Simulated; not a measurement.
# CuPr3, PBE: a self-consistent calculation at fixed positions

Program: an electronic-structure code (development build), plane waves with its own PAW datasets. The cell is a known structure type with other elements put in, then strained and with its atoms displaced. It was generated, and needn't be a real material.

## Input

Lengths are in Å, energies in eV and positions fractional. Keys for the starting density, mixing and convergence are left out.

```yaml
crystal:
  lattice:
    - [4.773844, 0.019336, -0.001345]
    - [0.019336, 4.778858, 0.016069]
    - [-0.001345, 0.016069, 4.737569]
  atoms:
    - { symbol: Cu, position: [0.994264, 0.002612, 0.019806] }
    - { symbol: Pr, position: [0.016632, 0.501769, 0.469445] }
    - { symbol: Pr, position: [0.474244, 0.995365, 0.489706] }
    - { symbol: Pr, position: [0.494759, 0.478169, 0.982044] }
kpoints:
  mp_grid: { grid: [4, 4, 4], shift: [0.0, 0.0, 0.0] }
magnetization:
  spin_polarized: true
scf:
  occupations: { method: fermi_dirac }
hamiltonian:
  pseudopotentials: { kind: paw }
  xc: pbe
basis:
  ecutwfc: 420
```

## Result

- Free energy: -27428.5213 eV per cell, -6857.1303 eV per atom (its zero depends on the PAW datasets)
- Energy extrapolated to zero smearing: -27428.2258 eV per cell
- Valence electrons: 58
- k-points at the start of the run: 36
- Spin: collinear
- Total spin moment of the cell: about 8.0 μB

Electrons near each atom are the smooth valence density's integral over a sphere (radii in Å: Cu 1.40, Pr 1.40). The spheres may overlap, only waves up to 11 Å⁻¹ are summed, and the values aren't ionic charges. The spin moments are the program's own, from other spheres that don't overlap.

| Atom | Electrons | Spin moment, μB |
|---|---|---|
| Cu 1 | 18.32 | 0.06 |
| Pr 2 | 10.58 | 2.33 |
| Pr 3 | 10.58 | 2.34 |
| Pr 4 | 10.57 | 2.37 |

Long-wave Fourier components of the smooth valence density, as its integral over the cell times exp(-iG·r), in electrons:

| h k l | d, Å | Re | Im |
|---|---|---|---|
| 0 1 0 | 4.779 | 8.03 | -1.16 |
| 1 0 0 | 4.774 | 8.01 | -2.11 |
| 0 0 1 | 4.737 | 7.96 | -3.42 |
| 1 1 0 | 3.391 | 8.91 | 0.94 |
| 0 1 1 | 3.376 | 8.82 | -3.19 |
| 1 -1 0 | 3.364 | 8.89 | -0.12 |
| 1 0 -1 | 3.364 | 8.95 | 5.51 |
| 1 0 1 | 3.362 | 8.72 | -1.39 |
| 0 1 -1 | 3.353 | 8.65 | 0.42 |
| 1 1 1 | 2.763 | 28.3 | 1.52 |
| 1 1 -1 | 2.752 | 28.2 | 1.41 |
| 1 -1 -1 | 2.749 | 28.1 | 0.35 |
| 1 -1 1 | 2.736 | 28.3 | 0.47 |
| 0 2 0 | 2.389 | 24.1 | 0.74 |

This state isn't known to be the ground state. An open f shell has many self-consistent states, and a run often ends in a higher one.
